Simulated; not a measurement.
# YbNi3B2, PBE: a self-consistent calculation at fixed positions

Program: an electronic-structure code (development build), plane waves with its own PAW datasets. The cell is a known structure type with other elements put in, then strained and with its atoms displaced. It was generated, and needn't be a real material.

## Input

Lengths are in Å, energies in eV and positions fractional. Keys for the starting density, mixing and convergence are left out.

```yaml
crystal:
  lattice:
    - [5.013508, 0.107436, -0.054704]
    - [-2.413712, 4.21654, -0.072791]
    - [-0.03331, -0.070413, 3.074033]
  atoms:
    - { symbol: Yb, position: [0.998782, 0.987284, 0.018391] }
    - { symbol: Ni, position: [0.507864, 0.997226, 0.505581] }
    - { symbol: Ni, position: [0.500215, 0.495779, 0.483318] }
    - { symbol: Ni, position: [0.991932, 0.498381, 0.501635] }
    - { symbol: B, position: [0.319378, 0.674111, 0.005715] }
    - { symbol: B, position: [0.675, 0.331819, 0.991162] }
kpoints:
  mp_grid: { grid: [4, 4, 6], shift: [0.0, 0.5, 0.5] }
magnetization:
  spin_polarized: false
scf:
  occupations: { method: fermi_dirac }
  lower_state_search: "off"
hamiltonian:
  pseudopotentials: { kind: paw }
  xc: pbe
basis:
  ecutwfc: 420
```

## Result

- Free energy: -31628.2160 eV per cell, -5271.3693 eV per atom (its zero depends on the PAW datasets)
- Energy extrapolated to zero smearing: -31628.1166 eV per cell
- Valence electrons: 84
- k-points at the start of the run: 48
- Spin: not polarised

Electrons near each atom are the smooth valence density's integral over a sphere (radii in Å: Yb 1.40, Ni 1.38, B 1.15). The spheres may overlap, only waves up to 11 Å⁻¹ are summed, and the values aren't ionic charges.

| Atom | Electrons |
|---|---|
| Yb 1 | 22.20 |
| Ni 2 | 18.34 |
| Ni 3 | 18.25 |
| Ni 4 | 18.33 |
| B 5 | 2.92 |
| B 6 | 2.97 |

Long-wave Fourier components of the smooth valence density, as its integral over the cell times exp(-iG·r), in electrons:

| h k l | d, Å | Re | Im |
|---|---|---|---|
| 1 0 0 | 4.402 | 2.18 | 1.71 |
| 0 1 0 | 4.264 | 1.92 | 1.30 |
| 1 -1 0 | 4.241 | 1.54 | -1.52 |
| 0 0 1 | 3.071 | -21.8 | -2.72 |
| 1 0 -1 | 2.569 | 26.4 | -0.46 |
| 0 1 -1 | 2.548 | 25.8 | 1.51 |
| 1 1 0 | 2.519 | 4.06 | 1.22 |
| 2 -1 0 | 2.505 | 3.95 | -3.01 |
| 1 -1 1 | 2.494 | 25.5 | -4.60 |
| 1 -1 -1 | 2.481 | 25.6 | 2.46 |
| 1 0 1 | 2.471 | 25.5 | -1.84 |
| 0 1 1 | 2.440 | 25.5 | 1.30 |
| 1 -2 0 | 2.428 | 3.66 | 0.01 |
| 2 0 0 | 2.201 | 45.8 | 0.17 |

This state isn't known to be the ground state.
